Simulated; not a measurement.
# Se4Al2Zn, PBE: a self-consistent calculation at fixed positions

Program: an electronic-structure code (development build), plane waves with its own PAW datasets. The cell is a known structure type with other elements put in, then strained and with its atoms displaced. It was generated, and needn't be a real material.

## Input

Lengths are in Å, energies in eV and positions fractional. Keys for the starting density, mixing and convergence are left out.

```yaml
crystal:
  lattice:
    - [0.001815, 5.495913, -0.000295]
    - [5.498557, 0.001815, -0.000278]
    - [2.750463, 2.749159, -5.493299]
  atoms:
    - { symbol: Se, position: [0.339807, 0.382474, 0.745635] }
    - { symbol: Se, position: [0.610432, 0.096741, 0.255849] }
    - { symbol: Se, position: [0.907199, 0.866955, 0.747577] }
    - { symbol: Se, position: [0.12668, 0.645704, 0.263629] }
    - { symbol: Al, position: [0.757497, 0.250836, 0.495615] }
    - { symbol: Zn, position: [0.003181, 0.999951, 0.995677] }
    - { symbol: Al, position: [0.501849, 0.504441, 0.001565] }
kpoints:
  mp_grid: { grid: [4, 4, 4], shift: [0.0, 0.0, 0.5] }
magnetization:
  spin_polarized: false
scf:
  occupations: { method: fermi_dirac }
  lower_state_search: "off"
hamiltonian:
  pseudopotentials: { kind: paw }
  xc: pbe
basis:
  ecutwfc: 420
```

## Result

- Free energy: -26275.6310 eV per cell, -3753.6616 eV per atom (its zero depends on the PAW datasets)
- Energy extrapolated to zero smearing: -26275.6310 eV per cell
- Valence electrons: 82
- k-points at the start of the run: 32
- Spin: not polarised

Electrons near each atom are the smooth valence density's integral over a sphere (radii in Å: Se 1.40, Al 1.40, Zn 1.40). The spheres may overlap, only waves up to 11 Å⁻¹ are summed, and the values aren't ionic charges.

| Atom | Electrons |
|---|---|
| Se 1 | 15.13 |
| Se 2 | 15.14 |
| Se 3 | 15.17 |
| Se 4 | 15.15 |
| Al 5 | 2.07 |
| Zn 6 | 11.68 |
| Al 7 | 2.10 |

Long-wave Fourier components of the smooth valence density, as its integral over the cell times exp(-iG·r), in electrons:

| h k l | d, Å | Re | Im |
|---|---|---|---|
| 0 0 1 | 5.493 | 8.20 | 0.27 |
| 0 1 1 | 4.917 | 11.2 | -2.59 |
| 0 1 0 | 4.917 | 10.7 | 2.52 |
| 1 0 1 | 4.915 | 11.3 | 4.42 |
| 1 0 0 | 4.915 | 11.9 | -3.77 |
| 1 1 1 | 3.888 | 9.08 | -0.69 |
| 1 -1 0 | 3.886 | 8.66 | -0.38 |
| 1 1 2 | 3.174 | 9.74 | -43.9 |
| 1 1 0 | 3.174 | 8.12 | 44.3 |
| 1 -1 1 | 3.172 | 10.2 | 44.4 |
| 1 -1 -1 | 3.172 | 11.3 | -44.7 |
| 0 1 2 | 3.048 | 5.23 | -3.20 |
| 0 1 -1 | 3.048 | 6.77 | 2.76 |
| 1 0 2 | 3.048 | 6.07 | 5.34 |

This state isn't known to be the ground state.
